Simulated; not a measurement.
# Yb2Nb4, r2SCAN: a self-consistent calculation at fixed positions

Program: an electronic-structure code (development build), plane waves with its own PAW datasets. The cell is a known structure type with other elements put in, at an estimated volume. It was generated, and needn't be a real material.

## Input

Lengths are in Å, energies in eV and positions fractional. Keys for the starting density, mixing and convergence are left out.

```yaml
crystal:
  lattice:
    - [0.0, 3.882892, 3.882892]
    - [3.882892, 0.0, 3.882892]
    - [3.882892, 3.882892, 0.0]
  atoms:
    - { symbol: Yb, position: [0.0, 0.0, 0.0] }
    - { symbol: Yb, position: [0.25, 0.25, 0.25] }
    - { symbol: Nb, position: [0.625, 0.625, 0.625] }
    - { symbol: Nb, position: [0.125, 0.625, 0.625] }
    - { symbol: Nb, position: [0.625, 0.625, 0.125] }
    - { symbol: Nb, position: [0.625, 0.125, 0.625] }
kpoints:
  mp_grid: { grid: [4, 4, 4], shift: [0.0, 0.0, 0.0] }
magnetization:
  spin_polarized: false
scf:
  occupations: { method: fermi_dirac }
  lower_state_search: standard
hamiltonian:
  pseudopotentials: { kind: paw }
  xc: r2scan
basis:
  ecutwfc: 500
```

## Result

- Free energy: -45863.4316 eV per cell, -7643.9053 eV per atom (its zero depends on the PAW datasets)
- Energy extrapolated to zero smearing: -45863.2003 eV per cell
- Valence electrons: 100
- k-points at the start of the run: 8
- Spin: not polarised

Electrons near each atom are the smooth valence density's integral over a sphere (radii in Å: Yb 1.40, Nb 1.40). The spheres may overlap, only waves up to 11 Å⁻¹ are summed, and the values aren't ionic charges.

| Atom | Electrons |
|---|---|
| Yb 1 | 22.20 |
| Yb 2 | 22.20 |
| Nb 3 | 11.69 |
| Nb 4 | 11.69 |
| Nb 5 | 11.69 |
| Nb 6 | 11.69 |

Long-wave Fourier components of the smooth valence density, as its integral over the cell times exp(-iG·r), in electrons:

| h k l | d, Å | Re | Im |
|---|---|---|---|
| 0 0 1 | 4.484 | 6.28 | -6.28 |
| 0 1 0 | 4.484 | 6.28 | -6.28 |
| 1 0 0 | 4.484 | 6.28 | -6.28 |
| 1 1 1 | 4.484 | 6.28 | 6.28 |
| 0 1 -1 | 2.746 | 31.1 | 0.00 |
| 1 0 -1 | 2.746 | 31.1 | 0.00 |
| 1 1 2 | 2.746 | 31.1 | 0.00 |
| 1 2 1 | 2.746 | 31.1 | 0.00 |
| 1 -1 0 | 2.746 | 31.1 | 0.00 |
| 2 1 1 | 2.746 | 31.1 | 0.00 |
| 0 1 2 | 2.341 | 20.7 | 20.7 |
| 0 2 1 | 2.341 | 20.7 | 20.7 |
| 1 0 2 | 2.341 | 20.7 | 20.7 |
| 1 1 -1 | 2.341 | 20.7 | -20.7 |

This state isn't known to be the ground state.
